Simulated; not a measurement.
# Zr2Br2, r2SCAN with spin-orbit coupling: a self-consistent calculation at fixed positions

Program: an electronic-structure code (development build), plane waves with its own PAW datasets. The cell is strained, with displaced atoms. It was generated, and needn't be a real material.

## Input

Lengths are in Å, energies in eV and positions fractional. Keys for the starting density, mixing and convergence are left out.

```yaml
crystal:
  lattice:
    - [3.546913, -0.018813, -0.002697]
    - [-1.789749, 3.086522, -0.008419]
    - [-1.786092, 1.004985, 9.451966]
  atoms:
    - { symbol: Zr, position: [0.178357, 0.758264, 0.628371] }
    - { symbol: Zr, position: [0.767155, 0.235948, 0.359354] }
    - { symbol: Br, position: [0.393022, 0.618334, 0.162892] }
    - { symbol: Br, position: [0.599166, 0.388511, 0.823404] }
kpoints:
  mp_grid: { grid: [6, 6, 2], shift: [0.0, 0.0, 0.0] }
magnetization:
  noncollinear: true
  spin_orbit: true
scf:
  occupations: { method: fermi_dirac }
hamiltonian:
  pseudopotentials: { kind: paw_fr }
  xc: r2scan
basis:
  ecutwfc: 500
```

## Result

- Free energy: -13963.3885 eV per cell, -3490.8471 eV per atom (its zero depends on the PAW datasets)
- Energy extrapolated to zero smearing: -13963.3667 eV per cell
- Valence electrons: 38
- k-points at the start of the run: 40
- Spin: spinor wavefunctions, with every site's spin moment under 0.01 μB

Electrons near each atom are the smooth valence density's integral over a sphere (radii in Å: Zr 1.40, Br 1.40). The spheres may overlap, only waves up to 11 Å⁻¹ are summed, and the values aren't ionic charges.

| Atom | Electrons |
|---|---|
| Zr 1 | 9.86 |
| Zr 2 | 9.86 |
| Br 3 | 6.21 |
| Br 4 | 6.22 |

Long-wave Fourier components of the smooth valence density, as its integral over the cell times exp(-iG·r), in electrons:

| h k l | d, Å | Re | Im |
|---|---|---|---|
| 0 0 1 | 9.454 | -8.49 | -0.30 |
| 0 0 2 | 4.727 | -6.97 | -0.59 |
| 0 0 3 | 3.151 | 3.79 | 0.35 |
| 1 -1 -1 | 3.068 | -0.10 | 0.51 |
| 0 1 0 | 3.061 | -3.55 | 0.12 |
| 1 0 0 | 3.040 | -1.40 | 0.46 |
| 1 -1 0 | 3.018 | -9.72 | -1.63 |
| 0 1 1 | 3.003 | -8.00 | -0.50 |
| 1 0 -1 | 2.993 | -9.55 | -1.41 |
| 0 1 -1 | 2.829 | 2.71 | 0.16 |
| 1 -1 -2 | 2.829 | 0.03 | 0.56 |
| 1 0 1 | 2.804 | 1.00 | 0.88 |
| 1 -1 1 | 2.714 | 13.2 | 2.09 |
| 1 0 -2 | 2.697 | 13.6 | 0.60 |

This state isn't known to be the ground state.
